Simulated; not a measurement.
# TmCu2Si2, r2SCAN with spin-orbit coupling: a self-consistent calculation at fixed positions

Program: an electronic-structure code (development build), plane waves with its own PAW datasets. The cell is a known structure type with other elements put in, at an estimated volume. It was generated, and needn't be a real material.

## Input

Lengths are in Å, energies in eV and positions fractional. Keys for the starting density, mixing and convergence are left out.

```yaml
crystal:
  lattice:
    - [0.0, 3.951572, 0.0]
    - [3.951572, 0.0, 0.0]
    - [1.975786, 1.975786, -4.86688]
  atoms:
    - { symbol: Tm, position: [0.0, 0.0, 0.0], spin: 2, spin_axis: [0.35207, 0.35207, -0.86724] }
    - { symbol: Cu, position: [0.75, 0.25, 0.5], spin: 1, spin_axis: [0.35207, 0.35207, -0.86724] }
    - { symbol: Cu, position: [0.25, 0.75, 0.5], spin: 1, spin_axis: [0.35207, 0.35207, -0.86724] }
    - { symbol: Si, position: [0.377, 0.377, 0.246] }
    - { symbol: Si, position: [0.623, 0.623, 0.754] }
kpoints:
  mp_grid: { grid: [5, 5, 4], shift: [0.0, 0.0, 0.5] }
magnetization:
  noncollinear: true
  spin_orbit: true
scf:
  occupations: { method: gaussian, width: 0.01 }
hamiltonian:
  pseudopotentials: { kind: paw_fr }
  xc: r2scan
basis:
  ecutwfc: 500
```

## Result

- Free energy: -27439.6601 eV per cell, -5487.9320 eV per atom (its zero depends on the PAW datasets)
- Energy extrapolated to zero smearing: -27439.6599 eV per cell
- Valence electrons: 69
- k-points at the start of the run: 30
- Spin: spinor wavefunctions
- Total spin moment of the cell: about (0.6, 0.6, -1.4) μB

Electrons near each atom are the smooth valence density's integral over a sphere (radii in Å: Tm 1.40, Cu 1.40, Si 1.40). The spheres may overlap, only waves up to 11 Å⁻¹ are summed, and the values aren't ionic charges. The spin moments are the program's own, under a smooth weight round each atom that overlaps its neighbours', so an atom can show some of a neighbour's spin and they needn't add up to the total.

| Atom | Electrons | Spin moment (x, y, z), μB |
|---|---|---|
| Tm 1 | 20.80 | 0.56, 0.56, -1.38 |
| Cu 2 | 19.01 | 0.01, 0.01, 0.00 |
| Cu 3 | 19.01 | 0.01, 0.01, 0.00 |
| Si 4 | 3.72 | 0.01, 0.01, 0.00 |
| Si 5 | 3.72 | 0.01, 0.01, 0.00 |

Long-wave Fourier components of the smooth valence density, as its integral over the cell times exp(-iG·r), in electrons:

| h k l | d, Å | Re | Im |
|---|---|---|---|
| 0 0 1 | 4.867 | -14.5 | 0.00 |
| 0 1 0 | 3.661 | 14.9 | 0.00 |
| 0 1 1 | 3.661 | 14.9 | 0.00 |
| 1 0 0 | 3.661 | 14.9 | 0.00 |
| 1 0 1 | 3.661 | 14.9 | 0.00 |
| 1 1 1 | 2.794 | -11.5 | 0.00 |
| 1 -1 0 | 2.794 | -11.5 | 0.00 |
| 0 1 2 | 2.508 | 14.7 | 0.00 |
| 0 1 -1 | 2.508 | 14.7 | 0.00 |
| 1 0 2 | 2.508 | 14.7 | 0.00 |
| 1 0 -1 | 2.508 | 14.7 | 0.00 |
| 0 0 2 | 2.433 | 38.7 | 0.00 |
| 1 1 0 | 2.423 | 39.6 | 0.00 |
| 1 1 2 | 2.423 | 39.6 | 0.00 |

This state isn't known to be the ground state. An open f shell has many self-consistent states, and a run often ends in a higher one.
